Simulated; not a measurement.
# Bi3CuI4S4, r2SCAN +U: a self-consistent calculation at fixed positions

Program: an electronic-structure code (development build), plane waves with its own PAW datasets. The cell is a crystal's, with a point defect. It was generated, and needn't be a real material.

## Input

Lengths are in Å, energies in eV and positions fractional. Keys for the starting density, mixing and convergence are left out.

```yaml
crystal:
  lattice:
    - [8.36035, -0.015385, 0.035971]
    - [-0.018459, 10.067892, -0.0072]
    - [0.017603, -0.002937, 4.043746]
  atoms:
    - { symbol: Bi, position: [0.132578, 0.134305, 0.256152] }
    - { symbol: Bi, position: [0.870259, 0.867729, 0.747604] }
    - { symbol: Bi, position: [0.628228, 0.37803, 0.264073] }
    - { symbol: Cu, position: [0.368905, 0.61901, 0.741728] }
    - { symbol: I, position: [0.482156, 0.822448, 0.263721] }
    - { symbol: I, position: [0.518499, 0.181748, 0.756395] }
    - { symbol: I, position: [0.979337, 0.68814, 0.250088] }
    - { symbol: I, position: [0.016751, 0.329315, 0.741653] }
    - { symbol: S, position: [0.818319, 0.03574, 0.260589] }
    - { symbol: S, position: [0.180209, 0.957386, 0.749794] }
    - { symbol: S, position: [0.327909, 0.455676, 0.230569] }
    - { symbol: S, position: [0.666351, 0.539749, 0.752521] }
kpoints:
  mp_grid: { grid: [2, 2, 5], shift: [0.0, 0.0, 0.0] }
magnetization:
  spin_polarized: false
scf:
  occupations: { method: fermi_dirac }
  lower_state_search: "off"
hamiltonian:
  pseudopotentials: { kind: paw }
  xc: r2scan
  hubbard:
    projectors: all-electron-ortho-atomic
    sites: [{ species: Cu, l: d, u_eff: 1.51 }]
basis:
  ecutwfc: 500
```

## Result

- Free energy: -77600.6894 eV per cell, -6466.7241 eV per atom (its zero depends on the PAW datasets)
- Energy extrapolated to zero smearing: -77600.5477 eV per cell
- Valence electrons: 156
- k-points at the start of the run: 12
- Spin: not polarised

Electrons near each atom are the smooth valence density's integral over a sphere (radii in Å: Bi 1.40, Cu 1.40, I 1.40, S 1.32). The spheres may overlap, only waves up to 11 Å⁻¹ are summed, and the values aren't ionic charges.

| Atom | Electrons |
|---|---|
| Bi 1 | 12.66 |
| Bi 2 | 12.74 |
| Bi 3 | 12.75 |
| Cu 4 | 18.00 |
| I 5 | 15.01 |
| I 6 | 15.14 |
| I 7 | 15.16 |
| I 8 | 15.13 |
| S 9 | 5.28 |
| S 10 | 5.24 |
| S 11 | 5.13 |
| S 12 | 5.27 |

Eigenvalues of the Hubbard occupation matrices (for one spin):

- Cu 4 3d: 0.91 0.95 0.99 1.00 1.00

Long-wave Fourier components of the smooth valence density, as its integral over the cell times exp(-iG·r), in electrons:

| h k l | d, Å | Re | Im |
|---|---|---|---|
| 0 1 0 | 10.068 | -4.89 | 3.44 |
| 1 0 0 | 8.360 | -4.16 | -3.41 |
| 1 -1 0 | 6.443 | 8.81 | 4.25 |
| 1 1 0 | 6.420 | 11.3 | 1.94 |
| 0 2 0 | 5.034 | -19.8 | -2.56 |
| 1 -2 0 | 4.319 | 20.4 | -6.27 |
| 1 2 0 | 4.306 | -26.0 | 4.72 |
| 2 0 0 | 4.180 | 36.9 | 6.31 |
| 0 0 1 | 4.044 | -3.24 | 6.16 |
| 2 -1 0 | 3.865 | 38.4 | -4.38 |
| 2 1 0 | 3.856 | -39.8 | -4.23 |
| 0 1 -1 | 3.754 | -7.87 | 5.51 |
| 0 1 1 | 3.751 | 8.30 | -6.88 |
| 1 0 1 | 3.653 | 5.21 | -4.31 |

This state isn't known to be the ground state.
